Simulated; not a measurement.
# Pd4As4S4, r2SCAN: a self-consistent calculation at fixed positions

Program: an electronic-structure code (development build), plane waves with its own PAW datasets. The cell is a known structure type with other elements put in, at an estimated volume. It was generated, and needn't be a real material.

## Input

Lengths are in Å, energies in eV and positions fractional. Keys for the starting density, mixing and convergence are left out.

```yaml
crystal:
  lattice:
    - [5.916279, 0.0, 0.0]
    - [0.0, 5.916279, 0.0]
    - [0.0, 0.0, 5.916279]
  atoms:
    - { symbol: Pd, position: [0.9939, 0.9939, 0.9939] }
    - { symbol: Pd, position: [0.5061, 0.0061, 0.4939] }
    - { symbol: Pd, position: [0.4939, 0.5061, 0.0061] }
    - { symbol: Pd, position: [0.0061, 0.4939, 0.5061] }
    - { symbol: As, position: [0.61403, 0.61403, 0.61403] }
    - { symbol: As, position: [0.88597, 0.38597, 0.11403] }
    - { symbol: As, position: [0.11403, 0.88597, 0.38597] }
    - { symbol: As, position: [0.38597, 0.11403, 0.88597] }
    - { symbol: S, position: [0.3838, 0.3838, 0.3838] }
    - { symbol: S, position: [0.1162, 0.6162, 0.8838] }
    - { symbol: S, position: [0.8838, 0.1162, 0.6162] }
    - { symbol: S, position: [0.6162, 0.8838, 0.1162] }
kpoints:
  mp_grid: { grid: [3, 3, 3], shift: [0.0, 0.0, 0.0] }
magnetization:
  spin_polarized: false
scf:
  occupations: { method: fermi_dirac }
  lower_state_search: "off"
hamiltonian:
  pseudopotentials: { kind: paw }
  xc: r2scan
basis:
  ecutwfc: 500
```

## Result

- Free energy: -51029.1049 eV per cell, -4252.4254 eV per atom (its zero depends on the PAW datasets)
- Energy extrapolated to zero smearing: -51029.0070 eV per cell
- Valence electrons: 156
- k-points at the start of the run: 4
- Spin: not polarised

Electrons near each atom are the smooth valence density's integral over a sphere (radii in Å: Pd 1.40, As 1.40, S 1.32). The spheres may overlap, only waves up to 11 Å⁻¹ are summed, and the values aren't ionic charges.

| Atom | Electrons |
|---|---|
| Pd 1 | 17.55 |
| Pd 2 | 17.55 |
| Pd 3 | 17.55 |
| Pd 4 | 17.55 |
| As 5 | 14.09 |
| As 6 | 14.09 |
| As 7 | 14.09 |
| As 8 | 14.09 |
| S 9 | 5.44 |
| S 10 | 5.44 |
| S 11 | 5.44 |
| S 12 | 5.44 |

Long-wave Fourier components of the smooth valence density, as its integral over the cell times exp(-iG·r), in electrons:

| h k l | d, Å | Re | Im |
|---|---|---|---|
| 0 1 1 | 4.183 | 0.00 | -13.7 |
| 0 1 -1 | 4.183 | 0.00 | -13.7 |
| 1 0 1 | 4.183 | 0.00 | -13.7 |
| 1 0 -1 | 4.183 | 0.00 | 13.7 |
| 1 1 0 | 4.183 | 0.00 | -13.7 |
| 1 -1 0 | 4.183 | 0.00 | -13.7 |
| 1 1 1 | 3.416 | 27.2 | -8.53 |
| 1 1 -1 | 3.416 | 27.2 | 8.53 |
| 1 -1 1 | 3.416 | 27.2 | 8.53 |
| 1 -1 -1 | 3.416 | 27.2 | -8.53 |
| 0 0 2 | 2.958 | 52.5 | 0.00 |
| 0 2 0 | 2.958 | 52.5 | 0.00 |
| 2 0 0 | 2.958 | 52.5 | 0.00 |
| 0 1 2 | 2.646 | 0.00 | 24.4 |

This state isn't known to be the ground state.
